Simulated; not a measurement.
# SeRb2Cl6, a composed functional: a self-consistent calculation at fixed positions

Program: an electronic-structure code (development build), plane waves with its own PAW datasets. The cell is strained, with displaced atoms. It was generated, and needn't be a real material.

## Input

Lengths are in Å, energies in eV and positions fractional. Keys for the starting density, mixing and convergence are left out.

```yaml
crystal:
  lattice:
    - [0.14766, 5.042218, 5.093735]
    - [5.07198, 0.140493, 5.100903]
    - [5.091017, 5.068422, 0.121456]
  atoms:
    - { symbol: Se, position: [0.026954, 0.989187, 0.001014] }
    - { symbol: Rb, position: [0.263731, 0.229546, 0.262209] }
    - { symbol: Rb, position: [0.763729, 0.75913, 0.738735] }
    - { symbol: Cl, position: [0.788012, 0.246748, 0.212717] }
    - { symbol: Cl, position: [0.225126, 0.790475, 0.235765] }
    - { symbol: Cl, position: [0.223844, 0.749351, 0.775627] }
    - { symbol: Cl, position: [0.775172, 0.227691, 0.741208] }
    - { symbol: Cl, position: [0.253305, 0.219438, 0.749535] }
    - { symbol: Cl, position: [0.764122, 0.759579, 0.246738] }
kpoints:
  mp_grid: { grid: [2, 2, 2], shift: [0, 0, 0] }
magnetization:
  spin_polarized: false
scf:
  occupations: { method: methfessel_paxton, width: 0.0307 }
hamiltonian:
  pseudopotentials: { kind: paw }
  xc: { exchange: pbe, correlation: pbe, exx: { coeff: 0.292 } }
basis:
  ecutwfc: 420
```

## Result

The hybrid ran on the mesh above. Its free energy and density were then corrected to a 3×3×3 mesh, by adding the change that a PBE run showed between the two meshes.

- Free energy: -18503.2063 eV per cell, -2055.9118 eV per atom (its zero depends on the PAW datasets)
- Valence electrons: 76
- k-points at the start of the run: 8
- Spin: not polarised

Electrons near each atom are the smooth valence density's integral over a sphere (radii in Å: Se 1.40, Rb 1.40, Cl 1.28). The spheres may overlap, only waves up to 11 Å⁻¹ are summed, and the values aren't ionic charges.

| Atom | Electrons |
|---|---|
| Se 1 | 15.01 |
| Rb 2 | 7.45 |
| Rb 3 | 7.45 |
| Cl 4 | 6.23 |
| Cl 5 | 6.30 |
| Cl 6 | 6.23 |
| Cl 7 | 6.21 |
| Cl 8 | 6.24 |
| Cl 9 | 6.20 |

Long-wave Fourier components of the smooth valence density, as the integral over the cell of the density times exp(-iG·r), in electrons:

| h k l | d, Å | Re | Im |
|---|---|---|---|
| 1 1 1 | 5.942 | 15.2 | -1.18 |
| 0 0 1 | 5.755 | 15.4 | 0.11 |
| 0 1 0 | 5.724 | 18.9 | 0.85 |
| 1 0 0 | 5.713 | 18.2 | -2.17 |
| 1 1 0 | 5.034 | 11.3 | -1.73 |
| 0 1 1 | 5.004 | 11.3 | 0.90 |
| 1 0 1 | 4.982 | 11.4 | -2.44 |
| 1 2 1 | 3.595 | 13.1 | -1.94 |
| 1 1 2 | 3.590 | 13.0 | -2.81 |
| 2 1 1 | 3.581 | 12.5 | -4.67 |
| 1 0 -1 | 3.506 | 13.3 | -2.18 |
| 0 1 -1 | 3.503 | 12.9 | 1.64 |
| 1 -1 0 | 3.474 | 13.1 | -4.90 |
| 2 2 1 | 3.081 | 7.43 | -2.34 |

This state isn't known to be the ground state.
